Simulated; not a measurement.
# Bi2Ag2In4YGe2Al2, r2SCAN: a self-consistent calculation at fixed positions

Program: an electronic-structure code (development build), plane waves with its own PAW datasets. The cell is a stack of two films. It was generated, and needn't be a real material.

## Input

Lengths are in Å, energies in eV and positions fractional. Keys for the starting density, mixing and convergence are left out.

```yaml
crystal:
  lattice:
    - [4.150097, 0.005646, 0.015953]
    - [-2.079937, -3.602969, -0.010903]
    - [0.077932, 0.016507, 20.168723]
  atoms:
    - { symbol: Bi, position: [0.500625, 0.46791, 0.119621] }
    - { symbol: Bi, position: [0.828793, 0.145967, 0.433801] }
    - { symbol: Ag, position: [0.182069, 0.809103, 0.273559] }
    - { symbol: Ag, position: [0.494044, 0.494931, 0.585179] }
    - { symbol: In, position: [0.809513, 0.128779, 0.194957] }
    - { symbol: In, position: [0.178836, 0.809909, 0.508063] }
    - { symbol: In, position: [0.196079, 0.796029, 0.039852] }
    - { symbol: In, position: [0.525175, 0.477044, 0.347346] }
    - { symbol: "Y", position: [0.272416, 0.945206, 0.82206] }
    - { symbol: Ge, position: [0.645298, 0.606565, 0.735025] }
    - { symbol: Ge, position: [0.963143, 0.273201, 0.919312] }
    - { symbol: Al, position: [0.672263, 0.634406, 0.953928] }
    - { symbol: Al, position: [0.951262, 0.302952, 0.701349] }
kpoints:
  mp_grid: { grid: [5, 5, 1], shift: [0.5, 0.0, 0.5] }
magnetization:
  spin_polarized: false
scf:
  occupations: { method: fermi_dirac }
  lower_state_search: "off"
hamiltonian:
  pseudopotentials: { kind: paw }
  xc: r2scan
basis:
  ecutwfc: 500
```

## Result

- Free energy: -76022.5498 eV per cell, -5847.8884 eV per atom (its zero depends on the PAW datasets)
- Energy extrapolated to zero smearing: -76022.4861 eV per cell
- Valence electrons: 165
- k-points at the start of the run: 13
- Spin: not polarised

Electrons near each atom are the smooth valence density's integral over a sphere (radii in Å: Bi 1.40, Ag 1.40, In 1.40, Y 1.40, Ge 1.40, Al 1.40). The spheres may overlap, only waves up to 11 Å⁻¹ are summed, and the values aren't ionic charges.

| Atom | Electrons |
|---|---|
| Bi 1 | 13.11 |
| Bi 2 | 13.07 |
| Ag 3 | 18.13 |
| Ag 4 | 17.98 |
| In 5 | 11.58 |
| In 6 | 11.57 |
| In 7 | 11.60 |
| In 8 | 11.51 |
| Y 9 | 8.81 |
| Ge 10 | 13.25 |
| Ge 11 | 13.19 |
| Al 12 | 2.23 |
| Al 13 | 2.07 |

Long-wave Fourier components of the smooth valence density, as its integral over the cell times exp(-iG·r), in electrons:

| h k l | d, Å | Re | Im |
|---|---|---|---|
| 0 0 1 | 20.168 | -7.65 | -16.3 |
| 0 0 2 | 10.084 | -1.26 | -0.94 |
| 0 0 3 | 6.723 | -7.59 | 6.43 |
| 0 0 4 | 5.042 | 7.09 | -9.55 |
| 0 0 5 | 4.034 | -7.69 | 10.1 |
| 0 1 0 | 3.600 | -14.4 | 10.3 |
| 1 -1 0 | 3.600 | 5.27 | -7.24 |
| 1 0 0 | 3.591 | -8.46 | -5.81 |
| 1 -1 1 | 3.548 | -13.5 | 19.8 |
| 0 1 -1 | 3.545 | 6.18 | 6.07 |
| 0 1 1 | 3.543 | 8.02 | -17.2 |
| 1 0 1 | 3.539 | 7.47 | -10.3 |
| 1 -1 -1 | 3.539 | -10.5 | -12.0 |
| 1 0 -1 | 3.532 | 20.6 | 2.50 |

This state isn't known to be the ground state.
